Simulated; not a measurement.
# Al8P8, PBE: a self-consistent calculation at fixed positions

Program: an electronic-structure code (development build), plane waves with its own PAW datasets. The cell is strained, with displaced atoms. It was generated, and needn't be a real material.

## Input

Lengths are in Å, energies in eV and positions fractional. Keys for the starting density, mixing and convergence are left out.

```yaml
crystal:
  lattice:
    - [-5.385071, 2.69414, 2.696621]
    - [2.690779, -2.691219, 5.386807]
    - [5.379394, 5.378041, -0.001116]
  atoms:
    - { symbol: Al, position: [0.983413, 0.991366, 0.008805] }
    - { symbol: Al, position: [0.007427, 0.979304, 0.499079] }
    - { symbol: Al, position: [0.996752, 0.514229, 0.735707] }
    - { symbol: Al, position: [0.014691, 0.521188, 0.233641] }
    - { symbol: Al, position: [0.49772, 0.746369, 0.13138] }
    - { symbol: Al, position: [0.515483, 0.753217, 0.61022] }
    - { symbol: Al, position: [0.515398, 0.257122, 0.364306] }
    - { symbol: Al, position: [0.501895, 0.251737, 0.856467] }
    - { symbol: P, position: [0.116592, 0.17478, 0.269495] }
    - { symbol: P, position: [0.104557, 0.198908, 0.791802] }
    - { symbol: P, position: [0.143238, 0.675433, 0.044028] }
    - { symbol: P, position: [0.134044, 0.70329, 0.534108] }
    - { symbol: P, position: [0.641101, 0.936432, 0.404148] }
    - { symbol: P, position: [0.622374, 0.933752, 0.91372] }
    - { symbol: P, position: [0.618556, 0.406156, 0.657478] }
    - { symbol: P, position: [0.613771, 0.445665, 0.157331] }
kpoints:
  mp_grid: { grid: [3, 3, 3], shift: [0.5, 0.0, 0.5] }
magnetization:
  spin_polarized: false
scf:
  occupations: { method: fermi_dirac }
  lower_state_search: "off"
hamiltonian:
  pseudopotentials: { kind: paw }
  xc: pbe
basis:
  ecutwfc: 420
```

## Result

- Free energy: -10352.4484 eV per cell, -647.0280 eV per atom (its zero depends on the PAW datasets)
- Energy extrapolated to zero smearing: -10352.4483 eV per cell
- Valence electrons: 64
- k-points at the start of the run: 14
- Spin: not polarised

Electrons near each atom are the smooth valence density's integral over a sphere (radii in Å: Al 1.40, P 1.39). The spheres may overlap, only waves up to 11 Å⁻¹ are summed, and the values aren't ionic charges.

| Atom | Electrons |
|---|---|
| Al 1 | 2.51 |
| Al 2 | 2.56 |
| Al 3 | 2.39 |
| Al 4 | 2.44 |
| Al 5 | 2.67 |
| Al 6 | 2.29 |
| Al 7 | 2.44 |
| Al 8 | 2.46 |
| P 9 | 4.77 |
| P 10 | 4.69 |
| P 11 | 4.97 |
| P 12 | 4.93 |
| P 13 | 4.91 |
| P 14 | 4.82 |
| P 15 | 4.91 |
| P 16 | 4.85 |

Long-wave Fourier components of the smooth valence density, as its integral over the cell times exp(-iG·r), in electrons:

| h k l | d, Å | Re | Im |
|---|---|---|---|
| 0 0 1 | 7.274 | 0.45 | -0.90 |
| 0 1 0 | 6.496 | 0.32 | 0.41 |
| 1 0 0 | 6.221 | -0.03 | 0.29 |
| 1 0 -1 | 5.607 | 0.49 | -0.63 |
| 0 1 -1 | 4.972 | -1.90 | -0.27 |
| 1 -1 0 | 4.941 | -0.07 | 0.82 |
| 0 1 1 | 4.727 | 0.61 | -0.55 |
| 1 -1 -1 | 4.514 | 0.04 | 2.49 |
| 1 0 1 | 4.164 | -0.34 | -0.49 |
| 1 1 0 | 4.149 | 1.51 | 1.01 |
| 1 1 -1 | 4.019 | -0.58 | -0.40 |
| 1 -1 1 | 3.762 | 0.39 | 0.42 |
| 1 0 -2 | 3.638 | 0.73 | 0.00 |
| 0 0 2 | 3.637 | -0.28 | -1.07 |

This state isn't known to be the ground state.
